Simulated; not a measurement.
# Ni, PBE: a self-consistent calculation at fixed positions

Program: an electronic-structure code (development build), plane waves with its own PAW datasets. The system is an isolated atom, molecule or cluster in a periodic box.

## Input

Lengths are in Å, energies in eV and positions fractional. Keys for the starting density, mixing and convergence are left out.

```yaml
crystal:
  lattice:
    - [7.061405, 0.0, 0.0]
    - [0.0, 5.567455, 0.0]
    - [0.0, 0.0, 7.743184]
  atoms:
    - { symbol: Ni, position: [0.713566, 0.089281, 0.511025] }
kpoints:
  mp_grid: { grid: [1, 1, 1], shift: [0.0, 0.0, 0.0] }
magnetization:
  spin_polarized: false
scf:
  occupations: { method: fermi_dirac }
  lower_state_search: "off"
hamiltonian:
  pseudopotentials: { kind: paw }
  xc: pbe
basis:
  ecutwfc: 420
```

## Result

- Free energy: -5834.8931 eV per cell, -5834.8931 eV per atom (its zero depends on the PAW datasets)
- Energy extrapolated to zero smearing: -5834.6555 eV per cell
- Valence electrons: 18
- k-points at the start of the run: 1
- Spin: not polarised

Electrons near each atom are the smooth valence density's integral over a sphere (radii in Å: Ni 1.38). The spheres may overlap, only waves up to 11 Å⁻¹ are summed, and the values aren't ionic charges.

| Atom | Electrons |
|---|---|
| Ni 1 | 16.79 |

Long-wave Fourier components of the smooth valence density, as its integral over the cell times exp(-iG·r), in electrons:

| h k l | d, Å | Re | Im |
|---|---|---|---|
| 0 0 1 | 7.743 | -17.0 | 1.18 |
| 1 0 0 | 7.061 | -3.83 | 16.4 |
| 0 1 0 | 5.567 | 13.8 | -8.65 |
| 1 0 1 | 5.218 | 2.56 | -15.9 |
| 1 0 -1 | 5.218 | 4.74 | -15.4 |
| 0 1 1 | 4.520 | -12.6 | 9.19 |
| 0 1 -1 | 4.520 | -13.7 | 7.36 |
| 1 1 0 | 4.372 | 5.04 | 14.6 |
| 1 -1 0 | 4.372 | -11.0 | 10.9 |
| 0 0 2 | 3.872 | 14.9 | -2.07 |
| 1 1 1 | 3.807 | -5.81 | -13.7 |
| 1 1 -1 | 3.807 | -3.86 | -14.4 |
| 1 -1 1 | 3.807 | 9.81 | -11.2 |
| 1 -1 -1 | 3.807 | 11.3 | -9.71 |

This state isn't known to be the ground state.
